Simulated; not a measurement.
# P2Mn2S6, r2SCAN +U: a self-consistent calculation at fixed positions

Program: an electronic-structure code (development build), plane waves with its own PAW datasets. The cell is a known structure type with other elements put in, at an estimated volume. It was generated, and needn't be a real material.

## Input

Lengths are in Å, energies in eV and positions fractional. Keys for the starting density, mixing and convergence are left out.

```yaml
crystal:
  lattice:
    - [6.069762, 0.0, 0.0]
    - [3.034881, -5.257596, 0.0]
    - [2.048345, 0.0, -6.617155]
  atoms:
    - { symbol: P, position: [0.0571, 0.0, 0.8292] }
    - { symbol: P, position: [0.9429, 0.0, 0.1708] }
    - { symbol: Mn, position: [0.3328, 0.3344, 0.0], spin: 4.5 }
    - { symbol: Mn, position: [0.6672, 0.6656, 0.0], spin: -4.5 }
    - { symbol: S, position: [0.7508, 0.0, 0.7526] }
    - { symbol: S, position: [0.2492, 0.0, 0.2474] }
    - { symbol: S, position: [0.414, 0.6682, 0.7521] }
    - { symbol: S, position: [0.9178, 0.6682, 0.2479] }
    - { symbol: S, position: [0.586, 0.3318, 0.2479] }
    - { symbol: S, position: [0.0822, 0.3318, 0.7521] }
kpoints:
  mp_grid: { grid: [4, 4, 3], shift: [0.0, 0.0, 0.5] }
magnetization:
  spin_polarized: true
  magnetic_field: -11.3
scf:
  occupations: { method: fermi_dirac, width: 0.0935 }
hamiltonian:
  pseudopotentials: { kind: paw }
  xc: r2scan
  hubbard:
    projectors: all-electron-ortho-atomic
    sites: [{ species: Mn, l: d, u_eff: 4.79 }]
basis:
  ecutwfc: 500
```

## Result

- Free energy: -14766.2637 eV per cell, -1476.6264 eV per atom (its zero depends on the PAW datasets)
- Energy extrapolated to zero smearing: -14766.2637 eV per cell
- Valence electrons: 76
- k-points at the start of the run: 17
- Spin: collinear
- Total spin moment of the cell: about 0.0 μB

Electrons near each atom are the smooth valence density's integral over a sphere (radii in Å: P 1.39, Mn 1.40, S 1.32). The spheres may overlap, only waves up to 11 Å⁻¹ are summed, and the values aren't ionic charges. The spin moments are the program's own, from other spheres that don't overlap.

| Atom | Electrons | Spin moment, μB |
|---|---|---|
| P 1 | 5.28 | 0.00 |
| P 2 | 5.28 | 0.00 |
| Mn 3 | 13.87 | 4.53 |
| Mn 4 | 13.87 | -4.53 |
| S 5 | 5.45 | 0.00 |
| S 6 | 5.45 | 0.00 |
| S 7 | 5.45 | 0.00 |
| S 8 | 5.45 | 0.00 |
| S 9 | 5.45 | 0.00 |
| S 10 | 5.45 | 0.00 |

Long-wave Fourier components of the smooth valence density, as its integral over the cell times exp(-iG·r), in electrons:

| h k l | d, Å | Re | Im |
|---|---|---|---|
| 0 0 1 | 6.617 | 31.2 | 0.00 |
| 0 1 0 | 5.258 | -6.08 | 0.00 |
| 1 0 0 | 5.077 | -6.32 | 0.00 |
| 1 1 0 | 5.077 | -6.32 | 0.00 |
| 1 0 1 | 4.652 | -7.59 | 0.00 |
| 1 1 1 | 4.652 | -7.59 | 0.00 |
| 0 1 1 | 4.116 | -9.36 | 0.00 |
| 0 1 -1 | 4.116 | -9.36 | 0.00 |
| 1 0 -1 | 3.603 | -10.5 | 0.00 |
| 1 1 -1 | 3.603 | -10.5 | 0.00 |
| 0 0 2 | 3.309 | 1.65 | 0.00 |
| 1 0 2 | 3.173 | -11.4 | 0.00 |
| 1 1 2 | 3.173 | -11.4 | 0.00 |
| 2 1 1 | 3.002 | 23.7 | 0.00 |

This state isn't known to be the ground state.
